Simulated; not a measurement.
# Ga2Ag2La2, PBE: a self-consistent calculation at fixed positions

Program: an electronic-structure code (development build), plane waves with its own PAW datasets. The cell is disordered. It was generated, and needn't be a real material.

## Input

Lengths are in Å, energies in eV and positions fractional. Keys for the starting density, mixing and convergence are left out.

```yaml
crystal:
  lattice:
    - [5.777941, -0.421569, -0.504615]
    - [0.097259, 4.811557, 0.50619]
    - [0.06495, -0.128931, 5.804622]
  atoms:
    - { symbol: Ga, position: [0.834525, 0.414858, 0.916561] }
    - { symbol: Ga, position: [0.05926, 0.069793, 0.570557] }
    - { symbol: Ag, position: [0.275693, 0.570995, 0.633938] }
    - { symbol: Ag, position: [0.652028, 0.910908, 0.82694] }
    - { symbol: La, position: [0.292966, 0.189326, 0.114737] }
    - { symbol: La, position: [0.75866, 0.576061, 0.399396] }
kpoints:
  mp_grid: { grid: [3, 4, 3], shift: [0.0, 0.5, 0.5] }
magnetization:
  spin_polarized: false
scf:
  occupations: { method: fermi_dirac }
  lower_state_search: "off"
hamiltonian:
  pseudopotentials: { kind: paw }
  xc: pbe
basis:
  ecutwfc: 420
```

## Result

- Free energy: -35248.4199 eV per cell, -5874.7366 eV per atom (its zero depends on the PAW datasets)
- Energy extrapolated to zero smearing: -35248.3527 eV per cell
- Valence electrons: 86
- k-points at the start of the run: 18
- Spin: not polarised

Electrons near each atom are the smooth valence density's integral over a sphere (radii in Å: Ga 1.40, Ag 1.40, La 1.40). The spheres may overlap, only waves up to 11 Å⁻¹ are summed, and the values aren't ionic charges.

| Atom | Electrons |
|---|---|
| Ga 1 | 12.00 |
| Ga 2 | 11.97 |
| Ag 3 | 18.06 |
| Ag 4 | 18.07 |
| La 5 | 8.16 |
| La 6 | 8.25 |

Long-wave Fourier components of the smooth valence density, as its integral over the cell times exp(-iG·r), in electrons:

| h k l | d, Å | Re | Im |
|---|---|---|---|
| 1 0 0 | 5.790 | 2.60 | 3.22 |
| 0 0 1 | 5.773 | -4.33 | 28.3 |
| 0 1 0 | 4.815 | -4.08 | 1.78 |
| 1 0 -1 | 4.238 | -5.30 | 19.7 |
| 1 0 1 | 3.953 | -10.9 | 15.8 |
| 0 1 1 | 3.849 | -4.92 | -4.93 |
| 1 -1 0 | 3.807 | 2.98 | 15.9 |
| 1 1 0 | 3.605 | -5.93 | -5.16 |
| 0 1 -1 | 3.562 | 12.2 | -8.73 |
| 1 -1 -1 | 3.348 | 11.4 | 1.55 |
| 1 1 1 | 3.080 | -24.8 | -2.58 |
| 1 1 -1 | 3.037 | -10.2 | -5.70 |
| 1 -1 1 | 3.032 | -34.1 | -11.9 |
| 2 0 0 | 2.895 | -20.4 | -3.58 |

This state isn't known to be the ground state.
